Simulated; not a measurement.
# Co2C2O6, HSE06: a self-consistent calculation at fixed positions

Program: an electronic-structure code (development build), plane waves with its own PAW datasets. The cell is strained, with displaced atoms. It was generated, and needn't be a real material.

## Input

Lengths are in Å, energies in eV and positions fractional. Keys for the starting density, mixing and convergence are left out.

```yaml
crystal:
  lattice:
    - [4.677382, 0.065566, 0.056425]
    - [-2.281909, 4.101382, 0.001334]
    - [0.022514, -2.719605, 4.902306]
  atoms:
    - { symbol: Co, position: [0.99839, 0.9735, 0.005231] }
    - { symbol: Co, position: [0.488783, 0.002268, 0.510902] }
    - { symbol: C, position: [0.262501, 0.517721, 0.768684] }
    - { symbol: C, position: [0.71763, 0.475161, 0.232598] }
    - { symbol: O, position: [0.970776, 0.239644, 0.749931] }
    - { symbol: O, position: [0.55138, 0.563109, 0.761268] }
    - { symbol: O, position: [0.251559, 0.79349, 0.766181] }
    - { symbol: O, position: [0.021268, 0.774532, 0.238494] }
    - { symbol: O, position: [0.462088, 0.496904, 0.249786] }
    - { symbol: O, position: [0.758131, 0.215328, 0.260843] }
kpoints:
  mp_grid: { grid: [3, 3, 2], shift: [0, 0, 0] }
magnetization:
  spin_polarized: false
scf:
  occupations: { method: fermi_dirac, width: 0.1327 }
hamiltonian:
  pseudopotentials: { kind: paw }
  xc: hse06
basis:
  ecutwfc: 420
```

## Result

The hybrid ran on the mesh above. Its free energy and density were then corrected to a 5×5×4 mesh, by adding the change that a PBE run showed between the two meshes.

- Free energy: -14146.8798 eV per cell, -1414.6880 eV per atom (its zero depends on the PAW datasets)
- Valence electrons: 78
- k-points at the start of the run: 10
- Spin: not polarised

Electrons near each atom are the smooth valence density's integral over a sphere (radii in Å: Co 1.39, C 1.06, O 0.95). The spheres may overlap, only waves up to 11 Å⁻¹ are summed, and the values aren't ionic charges.

| Atom | Electrons |
|---|---|
| Co 1 | 16.74 |
| Co 2 | 16.30 |
| C 3 | 5.67 |
| C 4 | 5.25 |
| O 5 | 5.89 |
| O 6 | 6.01 |
| O 7 | 5.97 |
| O 8 | 5.82 |
| O 9 | 6.02 |
| O 10 | 5.84 |

Long-wave Fourier components of the smooth valence density, as the integral over the cell of the density times exp(-iG·r), in electrons:

| h k l | d, Å | Re | Im |
|---|---|---|---|
| 0 0 1 | 4.921 | 1.61 | 0.54 |
| 1 0 0 | 3.996 | -0.18 | -0.23 |
| 0 1 -1 | 3.965 | 1.34 | 3.16 |
| 1 -1 0 | 3.867 | -0.39 | -1.88 |
| 0 1 0 | 3.628 | 16.2 | 3.65 |
| 1 0 -1 | 3.554 | 16.6 | 1.57 |
| 1 -1 1 | 3.553 | 15.7 | -3.59 |
| 1 0 1 | 2.788 | 32.2 | -0.88 |
| 0 1 -2 | 2.734 | 31.9 | 3.25 |
| 1 -1 -1 | 2.701 | 32.4 | 0.53 |
| 0 0 2 | 2.460 | -3.45 | -0.98 |
| 0 1 1 | 2.418 | -2.28 | 3.55 |
| 1 1 -1 | 2.403 | 12.7 | 4.88 |
| 1 -1 2 | 2.396 | -1.43 | -3.73 |

This state isn't known to be the ground state. Spin polarisation was switched off, and a magnetic state may lie much lower.
